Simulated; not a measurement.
# F6TiAg, a composed functional: a self-consistent calculation at fixed positions

Program: an electronic-structure code (development build), plane waves with its own PAW datasets. The cell is strained, with displaced atoms. It was generated, and needn't be a real material.

## Input

Lengths are in Å, energies in eV and positions fractional. Keys for the starting density, mixing and convergence are left out.

```yaml
crystal:
  lattice:
    - [5.165383, 0.09993, -0.061337]
    - [-2.374945, 4.475704, 0.097913]
    - [-0.241218, -2.917626, 4.796893]
  atoms:
    - { symbol: F, position: [0.580705, 0.438926, 0.718579] }
    - { symbol: F, position: [0.42577, 0.567652, 0.278878] }
    - { symbol: Ti, position: [0.491338, 0.997333, 0.498597] }
    - { symbol: F, position: [0.267487, 0.870608, 0.72154] }
    - { symbol: F, position: [0.73453, 0.127469, 0.271682] }
    - { symbol: F, position: [0.847716, 0.124204, 0.738615] }
    - { symbol: F, position: [0.139169, 0.864012, 0.264178] }
    - { symbol: Ag, position: [0.007114, 0.000671, 0.998562] }
kpoints:
  mp_grid: { grid: [4, 5, 4], shift: [0.0, 0.5, 0.0] }
magnetization:
  spin_polarized: false
scf:
  occupations: { method: cold, width: 0.04 }
  lower_state_search: "off"
hamiltonian:
  pseudopotentials: { kind: paw }
  xc: { exchange: pbe, correlation: pbe }
basis:
  ecutwfc: 420
```

## Result

- Free energy: -14943.5686 eV per cell, -1867.9461 eV per atom (its zero depends on the PAW datasets)
- Energy extrapolated to zero smearing: -14943.5686 eV per cell
- Valence electrons: 73
- k-points at the start of the run: 42
- Spin: not polarised

Electrons near each atom are the smooth valence density's integral over a sphere (radii in Å: F 0.96, Ti 1.40, Ag 1.40). The spheres may overlap, only waves up to 11 Å⁻¹ are summed, and the values aren't ionic charges.

| Atom | Electrons |
|---|---|
| F 1 | 6.71 |
| F 2 | 6.71 |
| Ti 3 | 12.48 |
| F 4 | 6.70 |
| F 5 | 6.68 |
| F 6 | 6.72 |
| F 7 | 6.73 |
| Ag 8 | 17.85 |

Long-wave Fourier components of the smooth valence density, as the integral over the cell of the density times exp(-iG·r), in electrons:

| h k l | d, Å | Re | Im |
|---|---|---|---|
| 0 0 1 | 4.838 | 1.02 | 0.00 |
| 1 0 0 | 4.377 | 1.52 | -0.58 |
| 0 1 -1 | 4.270 | 1.47 | -0.75 |
| 1 -1 0 | 4.226 | 2.28 | -0.79 |
| 1 0 -1 | 3.913 | 27.6 | 0.16 |
| 0 1 0 | 3.900 | 28.3 | 0.65 |
| 1 -1 1 | 3.658 | 27.0 | 0.13 |
| 1 -1 -1 | 2.854 | 14.9 | -0.02 |
| 1 0 1 | 2.834 | 17.4 | -0.09 |
| 0 1 -2 | 2.780 | 14.0 | -0.62 |
| 1 1 -1 | 2.679 | 6.69 | 0.09 |
| 2 -1 0 | 2.576 | 1.49 | -0.63 |
| 1 -2 1 | 2.529 | 3.69 | -0.18 |
| 0 1 1 | 2.484 | 8.70 | -0.21 |

This state isn't known to be the ground state.
